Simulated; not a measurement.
# NNiLi, PBE0: a self-consistent calculation at fixed positions

Program: an electronic-structure code (development build), plane waves with its own PAW datasets. The cell is a crystal's, with a point defect. It was generated, and needn't be a real material.

## Input

Lengths are in Å, energies in eV and positions fractional. Keys for the starting density, mixing and convergence are left out.

```yaml
crystal:
  lattice:
    - [1.869559, 3.128038, 0.13593]
    - [-1.871161, 3.128963, 0.005456]
    - [0.122905, 0.076894, 3.573725]
  atoms:
    - { symbol: "N", position: [0.657345, 0.642151, 0.993962] }
    - { symbol: Ni, position: [0.63895, 0.686092, 0.504538], spin: 2.0 }
    - { symbol: Li, position: [0.016432, 0.012638, 0.502609] }
kpoints:
  mp_grid: { grid: [6, 6, 5], shift: [0, 0, 0] }
magnetization:
  spin_polarized: true
scf:
  occupations: { method: fermi_dirac }
hamiltonian:
  pseudopotentials: { kind: paw }
  xc: pbe0
basis:
  ecutwfc: 420
```

## Result

- Free energy: -6424.2104 eV per cell, -2141.4035 eV per atom (its zero depends on the PAW datasets)
- Energy extrapolated to zero smearing: -6424.2065 eV per cell
- Valence electrons: 26
- k-points at the start of the run: 92
- Spin: collinear
- Total spin moment of the cell: about 0.1 μB

Electrons near each atom are the smooth valence density's integral over a sphere (radii in Å: N 1.02, Ni 1.38, Li 1.40). The spheres may overlap, only waves up to 11 Å⁻¹ are summed, and the values aren't ionic charges. The spin moments are the program's own, from other spheres that don't overlap.

| Atom | Electrons | Spin moment, μB |
|---|---|---|
| N 1 | 4.72 | 0.03 |
| Ni 2 | 18.43 | 0.04 |
| Li 3 | 3.28 | 0.00 |

Long-wave Fourier components of the smooth valence density, as its integral over the cell times exp(-iG·r), in electrons:

| h k l | d, Å | Re | Im |
|---|---|---|---|
| 0 0 1 | 3.565 | -12.8 | 0.60 |
| 0 1 0 | 3.210 | -5.80 | 15.5 |
| 1 0 0 | 3.202 | -9.07 | 13.4 |
| 1 1 0 | 3.126 | -5.53 | -16.0 |
| 1 0 1 | 2.486 | 4.37 | -7.24 |
| 0 1 -1 | 2.430 | 1.83 | -8.80 |
| 1 1 1 | 2.404 | 3.43 | 8.39 |
| 0 1 1 | 2.343 | 1.04 | -8.98 |
| 1 1 -1 | 2.301 | 2.55 | 8.54 |
| 1 0 -1 | 2.291 | 4.87 | -6.50 |
| 1 -1 0 | 1.867 | 12.5 | 2.66 |
| 1 2 0 | 1.822 | 12.5 | -0.43 |
| 2 1 0 | 1.818 | 12.3 | 2.20 |
| 0 0 2 | 1.782 | 12.4 | -0.49 |

A later search on this cell and these settings reached a state 52 meV per atom lower, so the state above isn't the ground state.
